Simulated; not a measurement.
# Ge2Rb2I6, PBE: a self-consistent calculation at fixed positions

Program: an electronic-structure code (development build), plane waves with its own PAW datasets. The cell is a slab in vacuum. It was generated, and needn't be a real material.

## Input

Lengths are in Å, energies in eV and positions fractional. Keys for the starting density, mixing and convergence are left out.

```yaml
crystal:
  lattice:
    - [5.929034, 0.0, 0.0]
    - [0.098262, -6.020007, 0.0]
    - [0.0, 0.0, 23.539431]
  atoms:
    - { symbol: Ge, position: [0.017293, 0.022896, 0.192934] }
    - { symbol: Ge, position: [0.996305, 0.086931, 0.433296] }
    - { symbol: Rb, position: [0.505021, 0.53537, 0.063167] }
    - { symbol: Rb, position: [0.5233, 0.537026, 0.320475] }
    - { symbol: I, position: [0.499761, 0.042618, 0.179764] }
    - { symbol: I, position: [0.543935, 0.081004, 0.442012] }
    - { symbol: I, position: [0.999867, 0.510784, 0.189861] }
    - { symbol: I, position: [0.012653, 0.539756, 0.43334] }
    - { symbol: I, position: [0.009359, 0.019674, 0.056947] }
    - { symbol: I, position: [0.044199, 0.053225, 0.308572] }
kpoints:
  mp_grid: { grid: [3, 3, 1], shift: [0.0, 0.5, 0.0] }
magnetization:
  spin_polarized: false
scf:
  occupations: { method: fermi_dirac }
  lower_state_search: "off"
hamiltonian:
  pseudopotentials: { kind: paw }
  xc: pbe
basis:
  ecutwfc: 420
```

## Result

- Free energy: -60209.3277 eV per cell, -6020.9328 eV per atom (its zero depends on the PAW datasets)
- Energy extrapolated to zero smearing: -60209.3274 eV per cell
- Valence electrons: 148
- k-points at the start of the run: 5
- Spin: not polarised

Electrons near each atom are the smooth valence density's integral over a sphere (radii in Å: Ge 1.40, Rb 1.40, I 1.40). The spheres may overlap, only waves up to 11 Å⁻¹ are summed, and the values aren't ionic charges.

| Atom | Electrons |
|---|---|
| Ge 1 | 12.48 |
| Ge 2 | 12.52 |
| Rb 3 | 7.41 |
| Rb 4 | 7.41 |
| I 5 | 15.07 |
| I 6 | 15.09 |
| I 7 | 15.09 |
| I 8 | 15.10 |
| I 9 | 15.07 |
| I 10 | 15.10 |

Long-wave Fourier components of the smooth valence density, as the integral over the cell of the density times exp(-iG·r), in electrons:

| h k l | d, Å | Re | Im |
|---|---|---|---|
| 0 0 1 | 23.539 | -11.4 | -95.4 |
| 0 0 2 | 11.770 | 0.53 | 0.98 |
| 0 0 3 | 7.846 | -25.0 | -36.6 |
| 0 1 0 | 6.020 | 35.8 | -18.1 |
| 1 0 0 | 5.928 | 40.0 | -1.87 |
| 0 0 4 | 5.885 | 0.47 | 39.5 |
| 0 1 1 | 5.832 | -9.05 | -14.8 |
| 0 1 -1 | 5.832 | 12.8 | 30.8 |
| 1 0 1 | 5.749 | -5.74 | -29.9 |
| 1 0 -1 | 5.749 | 0.68 | 23.9 |
| 0 1 2 | 5.360 | 5.04 | -5.47 |
| 0 1 -2 | 5.360 | -5.16 | 1.87 |
| 1 0 2 | 5.295 | -4.15 | 8.27 |
| 1 0 -2 | 5.295 | -1.47 | 1.86 |

This state isn't known to be the ground state.
